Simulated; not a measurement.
# F6Sn4I2, a composed functional: a self-consistent calculation at fixed positions

Program: an electronic-structure code (development build), plane waves with its own PAW datasets. The cell is a crystal's, with a point defect. It was generated, and needn't be a real material.

## Input

Lengths are in Å, energies in eV and positions fractional. Keys for the starting density, mixing and convergence are left out.

```yaml
crystal:
  lattice:
    - [0.003305, 4.373274, 0.000234]
    - [6.778126, -2.181533, 0.011272]
    - [-0.015756, -0.0005, -9.39216]
  atoms:
    - { symbol: F, position: [0.191292, 0.402764, 0.46796] }
    - { symbol: F, position: [0.808452, 0.574324, 0.959176] }
    - { symbol: F, position: [0.210196, 0.403459, 0.042511] }
    - { symbol: Sn, position: [0.798173, 0.572665, 0.549432] }
    - { symbol: I, position: [0.02839, 0.021341, 0.752665] }
    - { symbol: I, position: [0.004451, 0.980358, 0.243886] }
    - { symbol: F, position: [0.263651, 0.554883, 0.74717] }
    - { symbol: F, position: [0.706883, 0.425385, 0.24439] }
    - { symbol: Sn, position: [0.355069, 0.702151, 0.554096] }
    - { symbol: Sn, position: [0.622299, 0.280423, 0.070215] }
    - { symbol: F, position: [0.357256, 0.708731, 0.943076] }
    - { symbol: Sn, position: [0.639055, 0.274958, 0.42822] }
kpoints:
  mp_grid: { grid: [4, 3, 2], shift: [0.5, 0.5, 0.0] }
magnetization:
  spin_polarized: false
scf:
  occupations: { method: cold, width: 0.2421 }
  lower_state_search: "off"
hamiltonian:
  pseudopotentials: { kind: paw }
  xc: { exchange: r2scan, correlation: pbe }
basis:
  ecutwfc: 500
```

## Result

- Free energy: -44055.5590 eV per cell, -3671.2966 eV per atom (its zero depends on the PAW datasets)
- Energy extrapolated to zero smearing: -44055.5662 eV per cell
- Valence electrons: 132
- k-points at the start of the run: 12
- Spin: not polarised

Electrons near each atom are the smooth valence density's integral over a sphere (radii in Å: F 0.96, Sn 1.40, I 1.40). The spheres may overlap, only waves up to 11 Å⁻¹ are summed, and the values aren't ionic charges.

| Atom | Electrons |
|---|---|
| F 1 | 6.79 |
| F 2 | 6.57 |
| F 3 | 6.67 |
| Sn 4 | 12.83 |
| I 5 | 14.96 |
| I 6 | 14.99 |
| F 7 | 6.66 |
| F 8 | 6.85 |
| Sn 9 | 12.64 |
| Sn 10 | 12.14 |
| F 11 | 6.47 |
| Sn 12 | 12.39 |

Long-wave Fourier components of the smooth valence density, as the integral over the cell of the density times exp(-iG·r), in electrons:

| h k l | d, Å | Re | Im |
|---|---|---|---|
| 0 0 1 | 9.392 | -10.3 | -1.72 |
| 0 1 0 | 6.780 | -19.7 | -5.75 |
| 0 1 -1 | 5.506 | 27.0 | -3.56 |
| 0 1 1 | 5.488 | -15.1 | -8.71 |
| 0 0 2 | 4.696 | 13.0 | -7.52 |
| 1 0 0 | 4.164 | 8.26 | 2.56 |
| 1 -1 0 | 4.160 | 6.65 | -9.46 |
| 0 1 -2 | 3.866 | -42.1 | -3.72 |
| 0 1 2 | 3.854 | -36.3 | 4.46 |
| 1 0 -1 | 3.808 | -16.3 | -5.04 |
| 1 -1 1 | 3.805 | -13.6 | 0.59 |
| 1 0 1 | 3.805 | 17.4 | 2.66 |
| 1 -1 -1 | 3.803 | 19.8 | -2.26 |
| 0 2 0 | 3.390 | 13.3 | -2.29 |

This state isn't known to be the ground state.
